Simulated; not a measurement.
# Er3Dy3Au3, a composed functional: a self-consistent calculation at fixed positions

Program: an electronic-structure code (development build), plane waves with its own PAW datasets. The cell is a known structure type with other elements put in, at an estimated volume. It was generated, and needn't be a real material.

## Input

Lengths are in Å, energies in eV and positions fractional. Keys for the starting density, mixing and convergence are left out.

```yaml
crystal:
  lattice:
    - [3.890919, 6.739266, 0.0]
    - [-3.890919, 6.739266, 0.0]
    - [0.0, 0.0, 3.926876]
  atoms:
    - { symbol: Er, position: [0.585, 0.415, 0.5] }
    - { symbol: Er, position: [0.415, 0.0, 0.5] }
    - { symbol: Er, position: [0.0, 0.585, 0.5] }
    - { symbol: Dy, position: [0.245, 0.755, 0.0] }
    - { symbol: Dy, position: [0.755, 0.0, 0.0] }
    - { symbol: Dy, position: [0.0, 0.245, 0.0] }
    - { symbol: Au, position: [0.3333, 0.3334, 0.0] }
    - { symbol: Au, position: [0.6667, 0.6666, 0.0] }
    - { symbol: Au, position: [0.0, 0.0, 0.5] }
kpoints:
  mp_grid: { grid: [3, 3, 5], shift: [0.0, 0.0, 0.5] }
magnetization:
  spin_polarized: false
scf:
  occupations: { method: fermi_dirac }
  lower_state_search: "off"
hamiltonian:
  pseudopotentials: { kind: paw }
  xc:
    exchange: { pbe: { weight: 1.0, kappa: 0.684, mu: 0.228 } }
    correlation: pbe
basis:
  ecutwfc: 420
```

## Result

- Free energy: -107580.5606 eV per cell, -11953.3956 eV per atom (its zero depends on the PAW datasets)
- Energy extrapolated to zero smearing: -107578.7631 eV per cell
- Valence electrons: 183
- k-points at the start of the run: 12
- Spin: not polarised

Electrons near each atom are the smooth valence density's integral over a sphere (radii in Å: Er 1.40, Dy 1.40, Au 1.40). The spheres may overlap, only waves up to 11 Å⁻¹ are summed, and the values aren't ionic charges.

| Atom | Electrons |
|---|---|
| Er 1 | 20.08 |
| Er 2 | 20.08 |
| Er 3 | 20.08 |
| Dy 4 | 18.17 |
| Dy 5 | 18.17 |
| Dy 6 | 18.17 |
| Au 7 | 17.98 |
| Au 8 | 17.98 |
| Au 9 | 18.23 |

Long-wave Fourier components of the smooth valence density, as its integral over the cell times exp(-iG·r), in electrons:

| h k l | d, Å | Re | Im |
|---|---|---|---|
| 0 1 0 | 6.739 | 4.66 | 0.00 |
| 1 0 0 | 6.739 | 4.68 | 0.00 |
| 1 1 0 | 6.739 | 4.68 | 0.00 |
| 0 0 1 | 3.927 | 8.49 | 0.00 |
| 1 2 0 | 3.891 | 7.72 | -3.10 |
| 1 -1 0 | 3.891 | 7.72 | -3.10 |
| 2 1 0 | 3.891 | 7.72 | 3.10 |
| 0 1 1 | 3.393 | 0.07 | 0.00 |
| 0 1 -1 | 3.393 | 0.07 | 0.00 |
| 1 0 1 | 3.393 | 0.08 | 0.00 |
| 1 0 -1 | 3.393 | 0.08 | 0.00 |
| 1 1 1 | 3.393 | 0.08 | 0.00 |
| 1 1 -1 | 3.393 | 0.08 | 0.00 |
| 0 2 0 | 3.370 | 17.0 | 0.00 |

This state isn't known to be the ground state.
